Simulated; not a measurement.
# Cu2Se2Fe2O2, r2SCAN: a self-consistent calculation at fixed positions

Program: an electronic-structure code (development build), plane waves with its own PAW datasets. The cell is a known structure type with other elements put in, then strained and with its atoms displaced. It was generated, and needn't be a real material.

## Input

Lengths are in Å, energies in eV and positions fractional. Keys for the starting density, mixing and convergence are left out.

```yaml
crystal:
  lattice:
    - [3.912528, -0.002471, 0.005298]
    - [-0.002471, 3.911513, -0.002976]
    - [0.011983, -0.006732, 8.867034]
  atoms:
    - { symbol: Cu, position: [0.729924, 0.254534, 0.508517] }
    - { symbol: Cu, position: [0.242719, 0.762725, 0.497266] }
    - { symbol: Se, position: [0.255064, 0.248256, 0.349024] }
    - { symbol: Se, position: [0.755461, 0.771653, 0.664075] }
    - { symbol: Fe, position: [0.236141, 0.724353, 0.001283] }
    - { symbol: Fe, position: [0.743289, 0.211504, 0.991892] }
    - { symbol: O, position: [0.219161, 0.263583, 0.929622] }
    - { symbol: O, position: [0.755128, 0.765162, 0.083121] }
kpoints:
  mp_grid: { grid: [5, 5, 2], shift: [0.5, 0.5, 0.0] }
magnetization:
  spin_polarized: false
scf:
  occupations: { method: fermi_dirac, width: 0.0155 }
  lower_state_search: "off"
hamiltonian:
  pseudopotentials: { kind: paw }
  xc: r2scan
basis:
  ecutwfc: 500
```

## Result

- Free energy: -34322.0052 eV per cell, -4290.2506 eV per atom (its zero depends on the PAW datasets)
- Energy extrapolated to zero smearing: -34322.0005 eV per cell
- Valence electrons: 114
- k-points at the start of the run: 26
- Spin: not polarised

Electrons near each atom are the smooth valence density's integral over a sphere (radii in Å: Cu 1.40, Se 1.40, Fe 1.40, O 0.95). The spheres may overlap, only waves up to 11 Å⁻¹ are summed, and the values aren't ionic charges.

| Atom | Electrons |
|---|---|
| Cu 1 | 18.72 |
| Cu 2 | 18.71 |
| Se 3 | 15.12 |
| Se 4 | 15.07 |
| Fe 5 | 15.62 |
| Fe 6 | 15.65 |
| O 7 | 5.63 |
| O 8 | 5.58 |

Long-wave Fourier components of the smooth valence density, as its integral over the cell times exp(-iG·r), in electrons:

| h k l | d, Å | Re | Im |
|---|---|---|---|
| 0 0 1 | 8.867 | -12.6 | 1.58 |
| 0 0 2 | 4.434 | 55.1 | 0.31 |
| 1 0 0 | 3.913 | 0.47 | -0.01 |
| 0 1 0 | 3.912 | 3.75 | 0.03 |
| 1 0 1 | 3.583 | -14.5 | 1.69 |
| 0 1 -1 | 3.581 | 12.9 | -0.09 |
| 0 1 1 | 3.577 | -14.3 | 1.95 |
| 1 0 -1 | 3.576 | 20.1 | 0.03 |
| 0 0 3 | 2.956 | 15.7 | 0.25 |
| 1 0 2 | 2.938 | 27.3 | -2.31 |
| 0 1 -2 | 2.935 | -25.0 | -0.48 |
| 0 1 2 | 2.931 | 26.8 | -3.28 |
| 1 0 -2 | 2.930 | -27.5 | -2.37 |
| 1 -1 0 | 2.768 | -20.4 | 1.15 |

This state isn't known to be the ground state.
